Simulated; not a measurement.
# Hg6Ge4S16K4, r2SCAN: a self-consistent calculation at fixed positions

Program: an electronic-structure code (development build), plane waves with its own PAW datasets. The cell is strained, with displaced atoms. It was generated, and needn't be a real material.

## Input

Lengths are in Å, energies in eV and positions fractional. Keys for the starting density, mixing and convergence are left out.

```yaml
crystal:
  lattice:
    - [4.152976, 4.22492, 9.851004]
    - [4.920633, -4.255474, 0.030026]
    - [5.672352, 4.267737, -9.829411]
  atoms:
    - { symbol: Hg, position: [0.078025, 0.35864, 0.575533] }
    - { symbol: Hg, position: [0.569299, 0.381976, 0.062015] }
    - { symbol: Hg, position: [0.324907, 0.844662, 0.824836] }
    - { symbol: Hg, position: [0.835974, 0.854747, 0.333456] }
    - { symbol: Hg, position: [0.24061, 0.533109, 0.224895] }
    - { symbol: Hg, position: [0.736909, 0.529524, 0.733027] }
    - { symbol: Ge, position: [0.422656, 0.428075, 0.691717] }
    - { symbol: Ge, position: [0.915065, 0.429042, 0.179439] }
    - { symbol: Ge, position: [0.416554, 0.911442, 0.140963] }
    - { symbol: Ge, position: [0.904543, 0.892437, 0.639237] }
    - { symbol: S, position: [0.381562, 0.266737, 0.83805] }
    - { symbol: S, position: [0.869532, 0.26042, 0.337054] }
    - { symbol: S, position: [0.089387, 0.779457, 0.631561] }
    - { symbol: S, position: [0.59715, 0.789742, 0.131439] }
    - { symbol: S, position: [0.079338, 0.277063, 0.152711] }
    - { symbol: S, position: [0.583211, 0.254923, 0.657709] }
    - { symbol: S, position: [0.400483, 0.741539, 0.322119] }
    - { symbol: S, position: [0.905052, 0.751004, 0.822377] }
    - { symbol: S, position: [0.246933, 0.397075, 0.507137] }
    - { symbol: S, position: [0.743182, 0.407476, 0.005296] }
    - { symbol: S, position: [0.436974, 0.241022, 0.180607] }
    - { symbol: S, position: [0.920069, 0.238998, 0.66898] }
    - { symbol: S, position: [0.459312, 0.743306, 0.702726] }
    - { symbol: S, position: [0.960611, 0.755439, 0.210061] }
    - { symbol: S, position: [0.247686, 0.850329, 0.984365] }
    - { symbol: S, position: [0.74975, 0.833793, 0.493186] }
    - { symbol: K, position: [0.213372, 0.925798, 0.434267] }
    - { symbol: K, position: [0.702572, 0.931871, 0.935366] }
    - { symbol: K, position: [0.139966, 0.394787, 0.918251] }
    - { symbol: K, position: [0.649571, 0.387425, 0.421478] }
kpoints:
  mp_grid: { grid: [2, 3, 2], shift: [0.5, 0.0, 0.5] }
magnetization:
  spin_polarized: false
scf:
  occupations: { method: fermi_dirac }
  lower_state_search: "off"
hamiltonian:
  pseudopotentials: { kind: paw }
  xc: r2scan
total_charge: -1
basis:
  ecutwfc: 500
```

## Result

- Free energy: -120853.0790 eV per cell, -4028.4360 eV per atom (its zero depends on the PAW datasets)
- Energy extrapolated to zero smearing: -120852.9973 eV per cell
- Valence electrons: 309
- k-points at the start of the run: 6
- Spin: not polarised

Electrons near each atom are the smooth valence density's integral over a sphere (radii in Å: Hg 1.40, Ge 1.40, S 1.32, K 1.40). The spheres may overlap, only waves up to 11 Å⁻¹ are summed, and the values aren't ionic charges.

| Atom | Electrons |
|---|---|
| Hg 1 | 18.54 |
| Hg 2 | 18.57 |
| Hg 3 | 18.55 |
| Hg 4 | 18.54 |
| Hg 5 | 18.60 |
| Hg 6 | 18.55 |
| Ge 7 | 13.34 |
| Ge 8 | 13.18 |
| Ge 9 | 13.20 |
| Ge 10 | 13.41 |
| S 11 | 5.35 |
| S 12 | 5.26 |
| S 13 | 5.30 |
| S 14 | 5.30 |
| S 15 | 5.31 |
| S 16 | 5.26 |
| S 17 | 5.34 |
| S 18 | 5.33 |
| S 19 | 5.32 |
| S 20 | 5.40 |
| S 21 | 5.31 |
| S 22 | 5.28 |
| S 23 | 5.39 |
| S 24 | 5.30 |
| S 25 | 5.39 |
| S 26 | 5.53 |
| K 27 | 7.81 |
| K 28 | 7.82 |
| K 29 | 7.83 |
| K 30 | 7.84 |

Long-wave Fourier components of the smooth valence density, as its integral over the cell times exp(-iG·r), in electrons:

| h k l | d, Å | Re | Im |
|---|---|---|---|
| 0 0 1 | 11.011 | 1.03 | 2.74 |
| 1 0 0 | 10.508 | -1.03 | 0.99 |
| 1 0 -1 | 9.843 | -42.8 | -1.16 |
| 0 1 0 | 6.431 | -40.6 | 13.0 |
| 1 0 1 | 6.417 | -39.4 | -13.5 |
| 1 0 -2 | 5.968 | 1.11 | 2.79 |
| 0 1 1 | 5.946 | -3.70 | -1.99 |
| 1 1 0 | 5.726 | 1.93 | 0.98 |
| 2 0 -1 | 5.725 | 0.02 | -0.90 |
| 0 0 2 | 5.506 | -42.3 | -39.1 |
| 1 -1 -1 | 5.497 | -49.9 | -33.4 |
| 1 1 -1 | 5.278 | -14.3 | -27.0 |
| 1 -1 0 | 5.272 | 1.54 | -0.63 |
| 2 0 0 | 5.254 | -16.7 | 30.3 |

This state isn't known to be the ground state.
